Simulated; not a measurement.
# Si2Ni2Co2, a composed functional: a self-consistent calculation at fixed positions

Program: an electronic-structure code (development build), plane waves with its own PAW datasets. The cell is a known structure type with other elements put in, then strained and with its atoms displaced. It was generated, and needn't be a real material.

## Input

Lengths are in Å, energies in eV and positions fractional. Keys for the starting density, mixing and convergence are left out.

```yaml
crystal:
  lattice:
    - [1.86897, 3.302388, -0.085527]
    - [-1.914177, 3.328488, -0.01705]
    - [-0.086559, -0.074862, 4.767721]
  atoms:
    - { symbol: Si, position: [0.357842, 0.306599, 0.244032] }
    - { symbol: Si, position: [0.697292, 0.640085, 0.748999] }
    - { symbol: Ni, position: [0.319917, 0.336003, 0.757278], spin: 2.0 }
    - { symbol: Ni, position: [0.666435, 0.639394, 0.277749], spin: 2.0 }
    - { symbol: Co, position: [0.004062, 0.974206, 0.002264], spin: 3.0 }
    - { symbol: Co, position: [0.013361, 0.007287, 0.482242], spin: 3.0 }
kpoints:
  mp_grid: { grid: [6, 5, 4], shift: [0, 0, 0] }
magnetization:
  spin_polarized: true
scf:
  occupations: { method: fermi_dirac, width: 0.1412 }
hamiltonian:
  pseudopotentials: { kind: paw }
  xc:
    exchange: pbe
    correlation: pbe
    exx: { coeff: 0.245, omega: 0.335 }
basis:
  ecutwfc: 420
```

## Result

- Free energy: -23197.9653 eV per cell, -3866.3276 eV per atom (its zero depends on the PAW datasets)
- Energy extrapolated to zero smearing: -23197.9153 eV per cell
- Valence electrons: 78
- k-points at the start of the run: 62
- Spin: collinear
- Total spin moment of the cell: about -2.7 μB

Electrons near each atom are the smooth valence density's integral over a sphere (radii in Å: Si 1.40, Ni 1.38, Co 1.39). The spheres may overlap, only waves up to 11 Å⁻¹ are summed, and the values aren't ionic charges. The spin moments are the program's own, from other spheres that don't overlap.

| Atom | Electrons | Spin moment, μB |
|---|---|---|
| Si 1 | 4.27 | 0.04 |
| Si 2 | 4.33 | 0.03 |
| Ni 3 | 18.74 | -0.05 |
| Ni 4 | 18.81 | -0.05 |
| Co 5 | 17.37 | -1.50 |
| Co 6 | 17.44 | -1.48 |

Long-wave Fourier components of the smooth valence density, as its integral over the cell times exp(-iG·r), in electrons:

| h k l | d, Å | Re | Im |
|---|---|---|---|
| 0 0 1 | 4.764 | -1.89 | -1.66 |
| 1 1 0 | 3.314 | 11.9 | -1.47 |
| 0 1 0 | 3.305 | 8.40 | 0.01 |
| 1 0 0 | 3.264 | 11.8 | -1.78 |
| 1 1 -1 | 2.762 | 22.3 | 10.4 |
| 1 0 -1 | 2.754 | -20.5 | -1.55 |
| 0 1 1 | 2.736 | 20.8 | -0.05 |
| 0 1 -1 | 2.695 | -18.5 | 0.42 |
| 1 1 1 | 2.681 | -21.1 | 1.47 |
| 1 0 1 | 2.635 | 22.1 | -2.16 |
| 0 0 2 | 2.382 | -2.40 | 7.33 |
| 1 0 -2 | 1.969 | 29.9 | 0.26 |
| 1 1 -2 | 1.964 | 24.7 | 0.60 |
| 0 1 2 | 1.947 | 28.1 | 1.54 |

This state isn't known to be the ground state.
